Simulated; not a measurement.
# K2H2, PBEsol: a self-consistent calculation at fixed positions

Program: an electronic-structure code (development build), plane waves with its own PAW datasets. The cell is strained, with displaced atoms. It was generated, and needn't be a real material.

## Input

Lengths are in Å, energies in eV and positions fractional. Keys for the starting density, mixing and convergence are left out.

```yaml
crystal:
  lattice:
    - [-2.833359, 0.001344, 2.828411]
    - [2.831819, 0.002144, 2.826871]
    - [0.0008, 5.654378, 0.003489]
  atoms:
    - { symbol: K, position: [0.976842, 0.994421, 0.028558] }
    - { symbol: K, position: [0.482696, 0.558725, 0.530559] }
    - { symbol: H, position: [0.972462, 0.075412, 0.544268] }
    - { symbol: H, position: [0.51554, 0.592559, 0.988286] }
kpoints:
  mp_grid: { grid: [5, 5, 3], shift: [0.0, 0.0, 0.0] }
magnetization:
  spin_polarized: false
scf:
  occupations: { method: gaussian, width: 0.0276 }
  lower_state_search: "off"
hamiltonian:
  pseudopotentials: { kind: paw }
  xc: pbesol
basis:
  ecutwfc: 420
```

## Result

- Free energy: -3064.0357 eV per cell, -766.0089 eV per atom (its zero depends on the PAW datasets)
- Energy extrapolated to zero smearing: -3064.0357 eV per cell
- Valence electrons: 20
- k-points at the start of the run: 38
- Spin: not polarised

Electrons near each atom are the smooth valence density's integral over a sphere (radii in Å: K 1.40, H 0.66). The spheres may overlap, only waves up to 11 Å⁻¹ are summed, and the values aren't ionic charges.

| Atom | Electrons |
|---|---|
| K 1 | 7.85 |
| K 2 | 7.84 |
| H 3 | 0.59 |
| H 4 | 0.60 |

Long-wave Fourier components of the smooth valence density, as its integral over the cell times exp(-iG·r), in electrons:

| h k l | d, Å | Re | Im |
|---|---|---|---|
| 0 0 1 | 5.654 | 0.06 | 0.49 |
| 1 0 0 | 4.003 | -0.05 | 0.50 |
| 0 1 0 | 4.001 | 0.47 | 2.55 |
| 1 0 1 | 3.268 | 9.06 | -0.53 |
| 0 1 1 | 3.268 | 8.54 | -2.64 |
| 1 0 -1 | 3.266 | 8.64 | 3.10 |
| 0 1 -1 | 3.265 | 9.06 | 0.91 |
| 1 -1 0 | 2.833 | 10.4 | 3.58 |
| 1 1 0 | 2.828 | 10.7 | -1.10 |
| 0 0 2 | 2.827 | 10.4 | -3.77 |
| 1 -1 -1 | 2.533 | 0.94 | -1.65 |
| 1 -1 1 | 2.532 | 0.12 | -1.40 |
| 1 1 1 | 2.530 | 0.42 | 1.79 |
| 1 1 -1 | 2.528 | -0.42 | 1.36 |

This state isn't known to be the ground state.
